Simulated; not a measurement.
# Ge4N4F2, PBE: a self-consistent calculation at fixed positions

Program: an electronic-structure code (development build), plane waves with its own PAW datasets. The cell is a known structure type with other elements put in, then strained and with its atoms displaced. It was generated, and needn't be a real material.

## Input

Lengths are in Å, energies in eV and positions fractional. Keys for the starting density, mixing and convergence are left out.

```yaml
crystal:
  lattice:
    - [4.776081, 2.829185, -0.014272]
    - [4.866663, -2.976175, -0.142331]
    - [0.085801, -0.113855, -5.09181]
  atoms:
    - { symbol: Ge, position: [0.33511, 0.042336, 0.65194] }
    - { symbol: Ge, position: [0.693004, 0.976261, 0.131001] }
    - { symbol: Ge, position: [0.960841, 0.695039, 0.647946] }
    - { symbol: Ge, position: [0.034923, 0.300664, 0.144013] }
    - { symbol: "N", position: [0.339899, 0.057792, 0.28815] }
    - { symbol: "N", position: [0.639965, 0.969124, 0.796248] }
    - { symbol: "N", position: [0.968432, 0.651595, 0.293684] }
    - { symbol: "N", position: [0.061608, 0.329272, 0.770329] }
    - { symbol: F, position: [0.28066, 0.730217, 0.765935] }
    - { symbol: F, position: [0.720243, 0.263563, 0.262339] }
kpoints:
  mp_grid: { grid: [4, 4, 4], shift: [0.5, 0.5, 0.5] }
magnetization:
  spin_polarized: false
scf:
  occupations: { method: fermi_dirac }
  lower_state_search: "off"
hamiltonian:
  pseudopotentials: { kind: paw }
  xc: pbe
basis:
  ecutwfc: 420
```

## Result

- Free energy: -20328.2735 eV per cell, -2032.8274 eV per atom (its zero depends on the PAW datasets)
- Energy extrapolated to zero smearing: -20328.2221 eV per cell
- Valence electrons: 90
- k-points at the start of the run: 32
- Spin: not polarised

Electrons near each atom are the smooth valence density's integral over a sphere (radii in Å: Ge 1.40, N 1.02, F 0.96). The spheres may overlap, only waves up to 11 Å⁻¹ are summed, and the values aren't ionic charges.

| Atom | Electrons |
|---|---|
| Ge 1 | 14.46 |
| Ge 2 | 14.09 |
| Ge 3 | 13.71 |
| Ge 4 | 13.89 |
| N 5 | 5.13 |
| N 6 | 5.29 |
| N 7 | 4.93 |
| N 8 | 5.06 |
| F 9 | 6.70 |
| F 10 | 6.73 |

Long-wave Fourier components of the smooth valence density, as its integral over the cell times exp(-iG·r), in electrons:

| h k l | d, Å | Re | Im |
|---|---|---|---|
| 0 0 1 | 5.086 | 1.15 | 1.17 |
| 0 1 0 | 5.035 | 17.7 | -2.45 |
| 1 0 0 | 4.905 | 13.5 | 0.02 |
| 1 1 0 | 4.818 | -27.2 | 2.30 |
| 0 1 1 | 3.680 | -17.6 | -8.49 |
| 1 0 -1 | 3.567 | -18.0 | 11.0 |
| 1 1 1 | 3.555 | 1.39 | -3.14 |
| 1 0 1 | 3.495 | 17.9 | 6.95 |
| 0 1 -1 | 3.484 | 20.9 | -9.48 |
| 1 1 -1 | 3.443 | 1.44 | 2.67 |
| 1 -1 0 | 2.900 | -20.6 | 0.33 |
| 1 2 0 | 2.846 | -32.9 | 3.13 |
| 2 1 0 | 2.775 | -30.0 | 2.06 |
| 1 -1 -1 | 2.568 | -13.0 | 24.6 |

This state isn't known to be the ground state.
